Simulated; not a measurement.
# Ba2ZnP2F2, PBE: a self-consistent calculation at fixed positions

Program: an electronic-structure code (development build), plane waves with its own PAW datasets. The cell is a crystal's, with a point defect. It was generated, and needn't be a real material.

## Input

Lengths are in Å, energies in eV and positions fractional. Keys for the starting density, mixing and convergence are left out.

```yaml
crystal:
  lattice:
    - [4.141323, -0.005256, 0.01802]
    - [-0.005256, 4.100681, 0.037215]
    - [0.041003, 0.084679, 9.079979]
  atoms:
    - { symbol: Ba, position: [0.255215, 0.227162, 0.334637] }
    - { symbol: Ba, position: [0.762178, 0.755836, 0.67663] }
    - { symbol: Zn, position: [0.257686, 0.801142, 0.00824] }
    - { symbol: P, position: [0.760931, 0.710737, 0.144321] }
    - { symbol: P, position: [0.260185, 0.195013, 0.85486] }
    - { symbol: F, position: [0.280339, 0.729281, 0.50701] }
    - { symbol: F, position: [0.786624, 0.262582, 0.497993] }
kpoints:
  mp_grid: { grid: [4, 5, 2], shift: [0.5, 0.5, 0.0] }
magnetization:
  spin_polarized: false
scf:
  occupations: { method: fermi_dirac }
  lower_state_search: "off"
hamiltonian:
  pseudopotentials: { kind: paw }
  xc: pbe
basis:
  ecutwfc: 420
```

## Result

- Free energy: -18352.8940 eV per cell, -2621.8420 eV per atom (its zero depends on the PAW datasets)
- Energy extrapolated to zero smearing: -18352.8128 eV per cell
- Valence electrons: 56
- k-points at the start of the run: 20
- Spin: not polarised

Electrons near each atom are the smooth valence density's integral over a sphere (radii in Å: Ba 1.40, Zn 1.40, P 1.39, F 0.96). The spheres may overlap, only waves up to 11 Å⁻¹ are summed, and the values aren't ionic charges.

| Atom | Electrons |
|---|---|
| Ba 1 | 7.42 |
| Ba 2 | 7.41 |
| Zn 3 | 11.54 |
| P 4 | 4.30 |
| P 5 | 4.44 |
| F 6 | 6.72 |
| F 7 | 6.73 |

Long-wave Fourier components of the smooth valence density, as its integral over the cell times exp(-iG·r), in electrons:

| h k l | d, Å | Re | Im |
|---|---|---|---|
| 0 0 1 | 9.079 | -4.94 | -0.06 |
| 0 0 2 | 4.539 | 14.6 | -0.96 |
| 1 0 0 | 4.141 | 0.03 | -9.72 |
| 0 1 0 | 4.100 | 3.02 | 9.21 |
| 1 0 1 | 3.780 | -5.23 | -8.82 |
| 0 1 1 | 3.763 | -0.39 | 9.84 |
| 1 0 -1 | 3.755 | 3.67 | -9.10 |
| 0 1 -1 | 3.711 | 8.26 | 8.53 |
| 1 0 2 | 3.073 | 7.82 | -9.28 |
| 0 1 2 | 3.071 | 12.0 | 8.73 |
| 1 0 -2 | 3.046 | -8.26 | -8.43 |
| 0 0 3 | 3.026 | 0.91 | -1.52 |
| 0 1 -2 | 3.015 | -9.40 | 6.31 |
| 1 -1 0 | 2.917 | -8.97 | -1.62 |

This state isn't known to be the ground state.
